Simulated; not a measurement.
# Hg2C2O6, ωPBEh: a self-consistent calculation at fixed positions

Program: an electronic-structure code (development build), plane waves with its own PAW datasets. The cell is a known structure type with other elements put in, then strained and with its atoms displaced. It was generated, and needn't be a real material.

## Input

Lengths are in Å, energies in eV and positions fractional. Keys for the starting density, mixing and convergence are left out.

```yaml
crystal:
  lattice:
    - [5.209371, -0.124759, 0.056166]
    - [-2.71273, 4.589613, -0.033296]
    - [0.132121, -3.024592, 5.847804]
  atoms:
    - { symbol: Hg, position: [0.98651, 0.971276, 0.988907] }
    - { symbol: Hg, position: [0.47308, 0.966121, 0.489037] }
    - { symbol: C, position: [0.257433, 0.508792, 0.766875] }
    - { symbol: C, position: [0.740885, 0.497759, 0.239839] }
    - { symbol: O, position: [0.967999, 0.211082, 0.740473] }
    - { symbol: O, position: [0.540291, 0.499747, 0.765152] }
    - { symbol: O, position: [0.263639, 0.807345, 0.758116] }
    - { symbol: O, position: [0.008392, 0.743859, 0.232775] }
    - { symbol: O, position: [0.479206, 0.499011, 0.258857] }
    - { symbol: O, position: [0.732934, 0.212433, 0.23037] }
kpoints:
  mp_grid: { grid: [3, 3, 2], shift: [0, 0, 0] }
magnetization:
  spin_polarized: false
scf:
  occupations: { method: fermi_dirac }
hamiltonian:
  pseudopotentials: { kind: paw }
  xc: wpbeh
basis:
  ecutwfc: 420
```

## Result

The hybrid ran on the mesh above. Its free energy and density were then corrected to a 4×5×3 mesh, by adding the change that a PBE run showed between the two meshes.

- Free energy: -31506.8988 eV per cell, -3150.6899 eV per atom (its zero depends on the PAW datasets)
- Valence electrons: 84
- k-points at the start of the run: 10
- Spin: not polarised

Electrons near each atom are the smooth valence density's integral over a sphere (radii in Å: Hg 1.40, C 1.06, O 0.95). The spheres may overlap, only waves up to 11 Å⁻¹ are summed, and the values aren't ionic charges.

| Atom | Electrons |
|---|---|
| Hg 1 | 18.34 |
| Hg 2 | 18.29 |
| C 3 | 4.00 |
| C 4 | 4.88 |
| O 5 | 5.67 |
| O 6 | 5.65 |
| O 7 | 5.59 |
| O 8 | 5.85 |
| O 9 | 5.80 |
| O 10 | 5.68 |

Long-wave Fourier components of the smooth valence density, as its integral over the cell times exp(-iG·r), in electrons:

| h k l | d, Å | Re | Im |
|---|---|---|---|
| 0 0 1 | 5.843 | 2.02 | -0.03 |
| 1 -1 0 | 4.435 | -0.22 | -2.24 |
| 0 1 -1 | 4.381 | -0.51 | -2.16 |
| 1 0 0 | 4.304 | -1.01 | 0.14 |
| 1 -1 1 | 4.111 | 18.1 | -0.37 |
| 0 1 0 | 4.017 | 18.1 | 5.83 |
| 1 0 -1 | 3.920 | 17.7 | 1.84 |
| 0 1 -2 | 3.150 | 36.4 | 3.17 |
| 1 -1 -1 | 3.145 | 34.5 | -4.89 |
| 1 0 1 | 3.139 | 35.4 | 5.51 |
| 0 0 2 | 2.922 | -5.34 | 2.76 |
| 1 -1 2 | 2.816 | -0.54 | 2.45 |
| 0 1 1 | 2.769 | -0.05 | 1.78 |
| 1 0 -2 | 2.724 | -1.02 | 0.53 |

This state isn't known to be the ground state.
